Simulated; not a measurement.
# Y2Lu2Se6, r2SCAN: a self-consistent calculation at fixed positions

Program: an electronic-structure code (development build), plane waves with its own PAW datasets. The cell is a known structure type with other elements put in, at an estimated volume. It was generated, and needn't be a real material.

## Input

Lengths are in Å, energies in eV and positions fractional. Keys for the starting density, mixing and convergence are left out.

```yaml
crystal:
  lattice:
    - [3.948805, 0.0, 0.0]
    - [1.974402, -6.426224, 0.0]
    - [0.0, 0.0, -9.745282]
  atoms:
    - { symbol: "Y", position: [0.74841, 0.50318, 0.75] }
    - { symbol: "Y", position: [0.25159, 0.49682, 0.25] }
    - { symbol: Lu, position: [0.0, 0.0, 0.0] }
    - { symbol: Lu, position: [0.0, 0.0, 0.5] }
    - { symbol: Se, position: [0.35586, 0.28828, 0.93729] }
    - { symbol: Se, position: [0.64414, 0.71172, 0.43729] }
    - { symbol: Se, position: [0.64414, 0.71172, 0.06271] }
    - { symbol: Se, position: [0.35586, 0.28828, 0.56271] }
    - { symbol: Se, position: [0.08739, 0.82522, 0.75] }
    - { symbol: Se, position: [0.91261, 0.17478, 0.25] }
kpoints:
  mp_grid: { grid: [5, 3, 2], shift: [0.5, 0.0, 0.0] }
magnetization:
  spin_polarized: false
scf:
  occupations: { method: cold, width: 0.0465 }
  lower_state_search: "off"
hamiltonian:
  pseudopotentials: { kind: paw }
  xc: r2scan
basis:
  ecutwfc: 500
```

## Result

- Free energy: -70096.7702 eV per cell, -7009.6770 eV per atom (its zero depends on the PAW datasets)
- Energy extrapolated to zero smearing: -70096.7702 eV per cell
- Valence electrons: 168
- k-points at the start of the run: 16
- Spin: not polarised

Electrons near each atom are the smooth valence density's integral over a sphere (radii in Å: Y 1.40, Lu 1.40, Se 1.40). The spheres may overlap, only waves up to 11 Å⁻¹ are summed, and the values aren't ionic charges.

| Atom | Electrons |
|---|---|
| Y 1 | 8.68 |
| Y 2 | 8.68 |
| Lu 3 | 22.88 |
| Lu 4 | 22.88 |
| Se 5 | 15.19 |
| Se 6 | 15.19 |
| Se 7 | 15.19 |
| Se 8 | 15.19 |
| Se 9 | 15.29 |
| Se 10 | 15.29 |

Long-wave Fourier components of the smooth valence density, as its integral over the cell times exp(-iG·r), in electrons:

| h k l | d, Å | Re | Im |
|---|---|---|---|
| 0 1 0 | 6.426 | 26.7 | 0.00 |
| 0 1 1 | 5.365 | -4.47 | 0.00 |
| 0 1 -1 | 5.365 | 4.47 | 0.00 |
| 0 0 2 | 4.873 | 37.8 | 0.00 |
| 0 1 2 | 3.883 | 32.1 | 0.00 |
| 0 1 -2 | 3.883 | 32.1 | 0.00 |
| 1 0 0 | 3.775 | 28.7 | 0.00 |
| 1 1 0 | 3.775 | 28.7 | 0.00 |
| 1 0 1 | 3.520 | 15.1 | 0.00 |
| 1 0 -1 | 3.520 | -15.1 | 0.00 |
| 1 1 1 | 3.520 | -15.1 | 0.00 |
| 1 1 -1 | 3.520 | 15.1 | 0.00 |
| 0 2 0 | 3.213 | -7.21 | 0.00 |
| 0 2 1 | 3.051 | -25.3 | 0.00 |

This state isn't known to be the ground state.
